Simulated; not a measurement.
# CH4, ωPBEh: a self-consistent calculation at fixed positions

Program: an electronic-structure code (development build), plane waves with its own PAW datasets. The system is an isolated atom, molecule or cluster in a periodic box.

## Input

Lengths are in Å, energies in eV and positions fractional. Keys for the starting density, mixing and convergence are left out.

```yaml
crystal:
  lattice:
    - [8.463174, 0.0, 0.0]
    - [0.0, 8.833411, 0.0]
    - [0.0, 0.0, 8.73045]
  atoms:
    - { symbol: C, position: [0.500787993, 0.504818962, 0.492207104] }
    - { symbol: H, position: [0.414802179, 0.397416459, 0.477261582] }
    - { symbol: H, position: [0.541338529, 0.479141666, 0.59789665] }
    - { symbol: H, position: [0.424816657, 0.602583541, 0.470333161] }
    - { symbol: H, position: [0.585197821, 0.501016652, 0.40210335] }
kpoints:
  mp_grid: { grid: [1, 1, 1], shift: [0, 0, 0] }
magnetization:
  spin_polarized: false
scf:
  occupations: { method: cold, width: 0.1744 }
hamiltonian:
  pseudopotentials: { kind: paw }
  xc: wpbeh
basis:
  ecutwfc: 420
```

## Result

- Free energy: -315.6175 eV per cell, -63.1235 eV per atom (its zero depends on the PAW datasets)
- Valence electrons: 8
- k-points at the start of the run: 1
- Spin: not polarised

Electrons near each atom are the smooth valence density's integral over a sphere (radii in Å: C 1.06, H 0.66). The spheres may overlap, only waves up to 11 Å⁻¹ are summed, and the values aren't ionic charges.

| Atom | Electrons |
|---|---|
| C 1 | 4.61 |
| H 2 | 0.76 |
| H 3 | 0.98 |
| H 4 | 0.87 |
| H 5 | 0.91 |

Long-wave Fourier components of the smooth valence density, as its integral over the cell times exp(-iG·r), in electrons:

| h k l | d, Å | Re | Im |
|---|---|---|---|
| 0 1 0 | 8.833 | -7.18 | 0.00 |
| 0 0 1 | 8.730 | -7.20 | -0.49 |
| 1 0 0 | 8.463 | -7.14 | -0.17 |
| 0 1 1 | 6.209 | 6.52 | 0.40 |
| 0 1 -1 | 6.209 | 6.39 | -0.43 |
| 1 1 0 | 6.111 | 6.41 | -0.01 |
| 1 -1 0 | 6.111 | 6.45 | 0.03 |
| 1 0 1 | 6.077 | 6.42 | 0.64 |
| 1 0 -1 | 6.077 | 6.44 | -0.13 |
| 1 1 1 | 5.006 | -5.85 | -0.38 |
| 1 1 -1 | 5.006 | -5.70 | 0.23 |
| 1 -1 1 | 5.006 | -5.76 | -0.46 |
| 1 -1 -1 | 5.006 | -5.86 | 0.20 |
| 0 2 0 | 4.417 | 5.24 | 0.00 |

This state isn't known to be the ground state.
